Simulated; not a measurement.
# CsP3Zn4, a composed functional: a self-consistent calculation at fixed positions

Program: an electronic-structure code (development build), plane waves with its own PAW datasets. The cell is a slab in vacuum. It was generated, and needn't be a real material.

## Input

Lengths are in Å, energies in eV and positions fractional. Keys for the starting density, mixing and convergence are left out.

```yaml
crystal:
  lattice:
    - [4.236209, 0.0, 0.0]
    - [-0.065043, -10.871304, 0.0]
    - [0.0, 0.0, 19.41530136]
  atoms:
    - { symbol: Cs, position: [0.980018, 0.499432, 0.44044231] }
    - { symbol: P, position: [0.465391, 0.249105, 0.56139267] }
    - { symbol: P, position: [0.537084, 0.697816, 0.54185087] }
    - { symbol: P, position: [0.013376, 0.003903, 0.43779903] }
    - { symbol: Zn, position: [0.990857, 0.122684, 0.56220098] }
    - { symbol: Zn, position: [0.459027, 0.145603, 0.45471347] }
    - { symbol: Zn, position: [0.987953, 0.843783, 0.56114472] }
    - { symbol: Zn, position: [0.510068, 0.854957, 0.44552263] }
kpoints:
  mp_grid: { grid: [4, 2, 1], shift: [0.0, 0.5, 0.0] }
magnetization:
  spin_polarized: false
scf:
  occupations: { method: fermi_dirac }
  lower_state_search: "off"
hamiltonian:
  pseudopotentials: { kind: paw }
  xc: { exchange: r2scan, correlation: pbe }
efield:
  axis: 3
  dipole_correction: true
  amplitude: 0.3
basis:
  ecutwfc: 500
```

## Result

- Free energy: -21260.6097 eV per cell, -2657.5762 eV per atom (its zero depends on the PAW datasets)
- Energy extrapolated to zero smearing: -21260.5989 eV per cell
- Valence electrons: 72
- k-points at the start of the run: 4
- Spin: not polarised

Electrons near each atom are the smooth valence density's integral over a sphere (radii in Å: Cs 1.40, P 1.39, Zn 1.40). The spheres may overlap, only waves up to 11 Å⁻¹ are summed, and the values aren't ionic charges.

| Atom | Electrons |
|---|---|
| Cs 1 | 6.68 |
| P 2 | 4.31 |
| P 3 | 4.21 |
| P 4 | 4.33 |
| Zn 5 | 11.02 |
| Zn 6 | 11.14 |
| Zn 7 | 10.86 |
| Zn 8 | 10.98 |

Long-wave Fourier components of the smooth valence density, as its integral over the cell times exp(-iG·r), in electrons:

| h k l | d, Å | Re | Im |
|---|---|---|---|
| 0 0 1 | 19.415 | -66.5 | -0.23 |
| 0 1 0 | 10.871 | 24.1 | 1.12 |
| 0 0 2 | 9.708 | 51.4 | 0.46 |
| 0 1 1 | 9.486 | -21.8 | 0.55 |
| 0 1 -1 | 9.486 | -22.9 | -2.69 |
| 0 1 2 | 7.241 | 16.8 | -1.87 |
| 0 1 -2 | 7.241 | 18.4 | 3.67 |
| 0 0 3 | 6.472 | -30.8 | -0.81 |
| 0 1 3 | 5.561 | -10.3 | 2.55 |
| 0 1 -3 | 5.561 | -11.3 | -3.61 |
| 0 2 0 | 5.436 | -6.09 | -3.35 |
| 0 2 1 | 5.234 | 7.37 | -2.25 |
| 0 2 -1 | 5.234 | 4.40 | 8.80 |
| 0 0 4 | 4.854 | 9.26 | 1.48 |

This state isn't known to be the ground state.
